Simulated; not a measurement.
# S8Sm4Cu4, a composed functional +U: a self-consistent calculation at fixed positions

Program: an electronic-structure code (development build), plane waves with its own PAW datasets. The cell matches entry 1534063 of the Crystallography Open Database, at 1.007 times its volume per atom.

## Input

Lengths are in Å, energies in eV and positions fractional. Keys for the starting density, mixing and convergence are left out.

```yaml
crystal:
  lattice:
    - [6.487049, 0.0, 0.0]
    - [0.0, 7.125279, 0.0]
    - [-0.987246, 0.0, 6.723797]
  atoms:
    - { symbol: S, position: [0.57828, 0.27193, 0.0003] }
    - { symbol: S, position: [0.42172, 0.77193, 0.4997] }
    - { symbol: S, position: [0.42172, 0.72807, 0.9997] }
    - { symbol: S, position: [0.57828, 0.22807, 0.5003] }
    - { symbol: Sm, position: [0.30683, 0.05142, 0.19725] }
    - { symbol: Sm, position: [0.69317, 0.55142, 0.30275] }
    - { symbol: Sm, position: [0.69317, 0.94858, 0.80275] }
    - { symbol: Sm, position: [0.30683, 0.44858, 0.69725] }
    - { symbol: S, position: [0.08924, 0.38443, 0.28228] }
    - { symbol: S, position: [0.91076, 0.88443, 0.21772] }
    - { symbol: S, position: [0.91076, 0.61557, 0.71772] }
    - { symbol: S, position: [0.08924, 0.11557, 0.78228] }
    - { symbol: Cu, position: [0.08809, 0.65574, 0.06171] }
    - { symbol: Cu, position: [0.91191, 0.15574, 0.43829] }
    - { symbol: Cu, position: [0.91191, 0.34426, 0.93829] }
    - { symbol: Cu, position: [0.08809, 0.84426, 0.56171] }
kpoints:
  mp_grid: { grid: [3, 3, 3], shift: [0.0, 0.5, 0.0] }
magnetization:
  spin_polarized: false
scf:
  occupations: { method: fermi_dirac, width: 0.013 }
hamiltonian:
  pseudopotentials: { kind: paw }
  xc:
    exchange: { pbe: { weight: 1.0, kappa: 0.807, mu: 0.113 } }
    correlation: pbe
  hubbard:
    projectors: atomic
    sites:
      - { species: Cu, l: d, u: 2.92, j: 0.42 }
      - { species: Sm, l: f, u: 3.06, j: 0.74 }
basis:
  ecutwfc: 420
```

## Result

- Free energy: -65834.3229 eV per cell, -4114.6452 eV per atom (its zero depends on the PAW datasets)
- Energy extrapolated to zero smearing: -65834.3155 eV per cell
- Valence electrons: 188
- k-points at the start of the run: 10
- Spin: not polarised

Electrons near each atom are the smooth valence density's integral over a sphere (radii in Å: S 1.32, Sm 1.40, Cu 1.40). The spheres may overlap, only waves up to 11 Å⁻¹ are summed, and the values aren't ionic charges.

| Atom | Electrons |
|---|---|
| S 1 | 5.38 |
| S 2 | 5.38 |
| S 3 | 5.38 |
| S 4 | 5.38 |
| Sm 5 | 13.68 |
| Sm 6 | 13.68 |
| Sm 7 | 13.68 |
| Sm 8 | 13.68 |
| S 9 | 5.38 |
| S 10 | 5.38 |
| S 11 | 5.38 |
| S 12 | 5.38 |
| Cu 13 | 18.67 |
| Cu 14 | 18.67 |
| Cu 15 | 18.67 |
| Cu 16 | 18.67 |

Eigenvalues of the Hubbard occupation matrices (for one spin):

- Sm 5 4f: 0.01 0.01 0.01 0.02 0.85 0.92 0.94
- Sm 6 4f: 0.01 0.01 0.01 0.02 0.85 0.92 0.94
- Sm 7 4f: 0.01 0.01 0.01 0.02 0.85 0.92 0.94
- Sm 8 4f: 0.01 0.01 0.01 0.02 0.85 0.92 0.94
- Cu 13 3d: 0.97 0.98 0.99 0.99 0.99
- Cu 14 3d: 0.97 0.98 0.99 0.99 0.99
- Cu 15 3d: 0.97 0.98 0.99 0.99 0.99
- Cu 16 3d: 0.97 0.98 0.99 0.99 0.99

Long-wave Fourier components of the smooth valence density, as its integral over the cell times exp(-iG·r), in electrons:

| h k l | d, Å | Re | Im |
|---|---|---|---|
| 1 0 0 | 6.418 | 40.7 | 0.00 |
| 0 1 1 | 4.890 | -19.8 | 0.00 |
| 0 1 -1 | 4.890 | -19.8 | 0.00 |
| 1 1 0 | 4.769 | 17.3 | 0.00 |
| 1 -1 0 | 4.769 | -17.3 | 0.00 |
| 1 1 -1 | 4.104 | -5.57 | 0.00 |
| 1 -1 -1 | 4.104 | -5.57 | 0.00 |
| 1 1 1 | 3.706 | -50.9 | 0.00 |
| 1 -1 1 | 3.706 | -50.9 | 0.00 |
| 0 2 0 | 3.563 | -2.94 | 0.00 |
| 0 0 2 | 3.362 | 14.4 | 0.00 |
| 2 0 0 | 3.209 | 10.5 | 0.00 |
| 1 0 -2 | 3.174 | 67.6 | 0.00 |
| 0 2 1 | 3.148 | -30.4 | 0.00 |

This state isn't known to be the ground state.
